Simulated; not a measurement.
# CaAu2Ge2, a composed functional: a self-consistent calculation at fixed positions

Program: an electronic-structure code (development build), plane waves with its own PAW datasets. The cell matches entry 7209401 of the Crystallography Open Database, at 0.987 times its volume per atom.

## Input

Lengths are in Å, energies in eV and positions fractional. Keys for the starting density, mixing and convergence are left out.

```yaml
crystal:
  lattice:
    - [-2.20517174, 2.20517174, 5.09230404]
    - [2.20517174, -2.20517174, 5.09230404]
    - [2.20517174, 2.20517174, -5.09230404]
  atoms:
    - { symbol: Ca, position: [0.0, 0.0, 0.0] }
    - { symbol: Au, position: [0.75, 0.25, 0.5] }
    - { symbol: Au, position: [0.25, 0.75, 0.5] }
    - { symbol: Ge, position: [0.379, 0.379, 0.0] }
    - { symbol: Ge, position: [0.621, 0.621, 0.0] }
kpoints:
  mp_grid: { grid: [5, 5, 6], shift: [0.5, 0.5, 0.5] }
magnetization:
  spin_polarized: false
scf:
  occupations: { method: methfessel_paxton, width: 0.0351 }
  lower_state_search: "off"
hamiltonian:
  pseudopotentials: { kind: paw }
  xc:
    exchange: { pbe: { weight: 1.0, kappa: 1.267, mu: 0.2219 } }
    correlation: pbesol
basis:
  ecutwfc: 420
```

## Result

- Free energy: -36797.7372 eV per cell, -7359.5474 eV per atom (its zero depends on the PAW datasets)
- Energy extrapolated to zero smearing: -36797.7372 eV per cell
- Valence electrons: 76
- k-points at the start of the run: 45
- Spin: not polarised

Electrons near each atom are the smooth valence density's integral over a sphere (radii in Å: Ca 1.40, Au 1.40, Ge 1.40). The spheres may overlap, only waves up to 11 Å⁻¹ are summed, and the values aren't ionic charges.

| Atom | Electrons |
|---|---|
| Ca 1 | 8.38 |
| Au 2 | 18.03 |
| Au 3 | 18.03 |
| Ge 4 | 13.18 |
| Ge 5 | 13.18 |

Long-wave Fourier components of the smooth valence density, as its integral over the cell times exp(-iG·r), in electrons:

| h k l | d, Å | Re | Im |
|---|---|---|---|
| 1 1 -1 | 5.092 | -22.8 | 0.00 |
| 0 1 0 | 4.047 | -9.30 | 0.00 |
| 0 1 -1 | 4.047 | -9.30 | 0.00 |
| 1 0 0 | 4.047 | -9.30 | 0.00 |
| 1 0 -1 | 4.047 | -9.30 | 0.00 |
| 0 0 1 | 3.119 | 1.26 | 0.00 |
| 1 -1 0 | 3.119 | 1.23 | 0.00 |
| 1 2 -2 | 2.690 | 16.8 | 0.00 |
| 1 2 -1 | 2.690 | 16.8 | 0.00 |
| 2 1 -2 | 2.690 | 16.8 | 0.00 |
| 2 1 -1 | 2.690 | 16.8 | 0.00 |
| 0 2 -1 | 2.659 | 26.7 | 0.00 |
| 1 1 0 | 2.659 | 26.7 | 0.00 |
| 1 1 -2 | 2.659 | 26.7 | 0.00 |

This state isn't known to be the ground state.
